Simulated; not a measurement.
# V2ReCl4, r2SCAN: a self-consistent calculation at fixed positions

Program: an electronic-structure code (development build), plane waves with its own PAW datasets. The cell is a known structure type with other elements put in, then strained and with its atoms displaced. It was generated, and needn't be a real material.

## Input

Lengths are in Å, energies in eV and positions fractional. Keys for the starting density, mixing and convergence are left out.

```yaml
crystal:
  lattice:
    - [0.083063, 4.587701, 0.017792]
    - [4.607317, 0.083063, -0.062552]
    - [2.441104, 2.3081, -6.895712]
  atoms:
    - { symbol: V, position: [0.358275, 0.362164, 0.288743] }
    - { symbol: V, position: [0.683184, 0.674429, 0.694831] }
    - { symbol: Re, position: [0.016145, 0.016046, 0.003381] }
    - { symbol: Cl, position: [0.674673, 0.137267, 0.676161] }
    - { symbol: Cl, position: [0.132107, 0.608727, 0.727277] }
    - { symbol: Cl, position: [0.363681, 0.841243, 0.307281] }
    - { symbol: Cl, position: [0.846297, 0.349485, 0.304322] }
kpoints:
  mp_grid: { grid: [4, 4, 3], shift: [0.0, 0.5, 0.5] }
magnetization:
  spin_polarized: false
scf:
  occupations: { method: gaussian, width: 0.2386 }
  lower_state_search: "off"
hamiltonian:
  pseudopotentials: { kind: paw }
  xc: r2scan
basis:
  ecutwfc: 500
```

## Result

- Free energy: -21042.2403 eV per cell, -3006.0343 eV per atom (its zero depends on the PAW datasets)
- Energy extrapolated to zero smearing: -21042.0356 eV per cell
- Valence electrons: 69
- k-points at the start of the run: 24
- Spin: not polarised

Electrons near each atom are the smooth valence density's integral over a sphere (radii in Å: V 1.40, Re 1.40, Cl 1.28). The spheres may overlap, only waves up to 11 Å⁻¹ are summed, and the values aren't ionic charges.

| Atom | Electrons |
|---|---|
| V 1 | 12.19 |
| V 2 | 12.37 |
| Re 3 | 13.03 |
| Cl 4 | 6.42 |
| Cl 5 | 6.38 |
| Cl 6 | 6.35 |
| Cl 7 | 6.38 |

Long-wave Fourier components of the smooth valence density, as its integral over the cell times exp(-iG·r), in electrons:

| h k l | d, Å | Re | Im |
|---|---|---|---|
| 0 0 1 | 6.871 | -1.31 | -0.60 |
| 0 1 1 | 4.402 | -2.48 | -0.10 |
| 1 0 0 | 4.361 | 1.02 | 1.37 |
| 1 0 1 | 4.338 | -1.90 | -0.08 |
| 0 1 0 | 4.329 | -1.12 | -0.28 |
| 0 0 2 | 3.436 | -18.3 | -1.11 |
| 1 1 1 | 3.309 | 10.3 | -6.30 |
| 0 1 2 | 3.293 | 24.9 | -3.36 |
| 1 0 -1 | 3.255 | 26.1 | -6.30 |
| 1 0 2 | 3.227 | 25.1 | -1.00 |
| 0 1 -1 | 3.203 | 24.1 | -2.20 |
| 1 -1 0 | 3.191 | 11.1 | 1.67 |
| 1 1 2 | 2.998 | 11.0 | -1.39 |
| 1 1 0 | 2.966 | 4.42 | 0.17 |

This state isn't known to be the ground state.
